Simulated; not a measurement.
# Ba2Ti2O6, r2SCAN: a self-consistent calculation at fixed positions

Program: an electronic-structure code (development build), plane waves with its own PAW datasets. The cell matches entry 9016624 of the Crystallography Open Database, at 0.978 times its volume per atom.

## Input

Lengths are in Å, energies in eV and positions fractional. Keys for the starting density, mixing and convergence are left out.

```yaml
crystal:
  lattice:
    - [3.98585274, 3.97445796, 0.0]
    - [3.96310287, -3.97445796, 0.0]
    - [0.01137494, 0.01134516, 3.97444803]
  atoms:
    - { symbol: Ba, position: [0.0, 0.0, 0.0] }
    - { symbol: Ba, position: [0.5, 0.5, 0.0] }
    - { symbol: Ti, position: [0.4893, 0.0, 0.4893] }
    - { symbol: Ti, position: [0.9893, 0.5, 0.4893] }
    - { symbol: O, position: [0.0113, 0.5, 0.02] }
    - { symbol: O, position: [0.5113, 0.0, 0.02] }
    - { symbol: O, position: [0.26565, 0.75435, 0.5113] }
    - { symbol: O, position: [0.76565, 0.25435, 0.5113] }
    - { symbol: O, position: [0.26565, 0.24565, 0.5113] }
    - { symbol: O, position: [0.76565, 0.74565, 0.5113] }
kpoints:
  mp_grid: { grid: [3, 3, 5], shift: [0.0, 0.0, 0.0] }
magnetization:
  spin_polarized: true
scf:
  occupations: { method: fermi_dirac }
hamiltonian:
  pseudopotentials: { kind: paw }
  xc: r2scan
basis:
  ecutwfc: 500
```

## Result

- Free energy: -20367.5968 eV per cell, -2036.7597 eV per atom (its zero depends on the PAW datasets)
- Energy extrapolated to zero smearing: -20367.5968 eV per cell
- Valence electrons: 80
- k-points at the start of the run: 16
- Spin: collinear, with every site's spin moment under 0.01 μB

Electrons near each atom are the smooth valence density's integral over a sphere (radii in Å: Ba 1.40, Ti 1.40, O 0.95). The spheres may overlap, only waves up to 11 Å⁻¹ are summed, and the values aren't ionic charges.

| Atom | Electrons |
|---|---|
| Ba 1 | 7.45 |
| Ba 2 | 7.45 |
| Ti 3 | 11.98 |
| Ti 4 | 11.98 |
| O 5 | 5.77 |
| O 6 | 5.77 |
| O 7 | 5.77 |
| O 8 | 5.77 |
| O 9 | 5.77 |
| O 10 | 5.77 |

Long-wave Fourier components of the smooth valence density, as its integral over the cell times exp(-iG·r), in electrons:

| h k l | d, Å | Re | Im |
|---|---|---|---|
| 0 0 1 | 3.974 | -17.0 | -1.02 |
| 1 -1 0 | 3.974 | -17.0 | -1.02 |
| 1 1 0 | 3.974 | -17.0 | -1.02 |
| 1 1 1 | 2.814 | 11.0 | 4.09 |
| 1 -1 1 | 2.814 | 11.0 | 4.09 |
| 2 0 0 | 2.814 | 11.0 | 4.09 |
| 1 -1 -1 | 2.806 | 10.9 | 0.00 |
| 1 1 -1 | 2.806 | 10.9 | 0.00 |
| 0 2 0 | 2.806 | 10.9 | 0.00 |
| 2 0 1 | 2.301 | 13.6 | -8.17 |
| 0 2 1 | 2.292 | 13.9 | -2.73 |
| 0 2 -1 | 2.292 | 13.9 | 2.73 |
| 2 0 -1 | 2.292 | 13.9 | -2.73 |
| 0 0 2 | 1.987 | 29.0 | -2.02 |

This state isn't known to be the ground state.
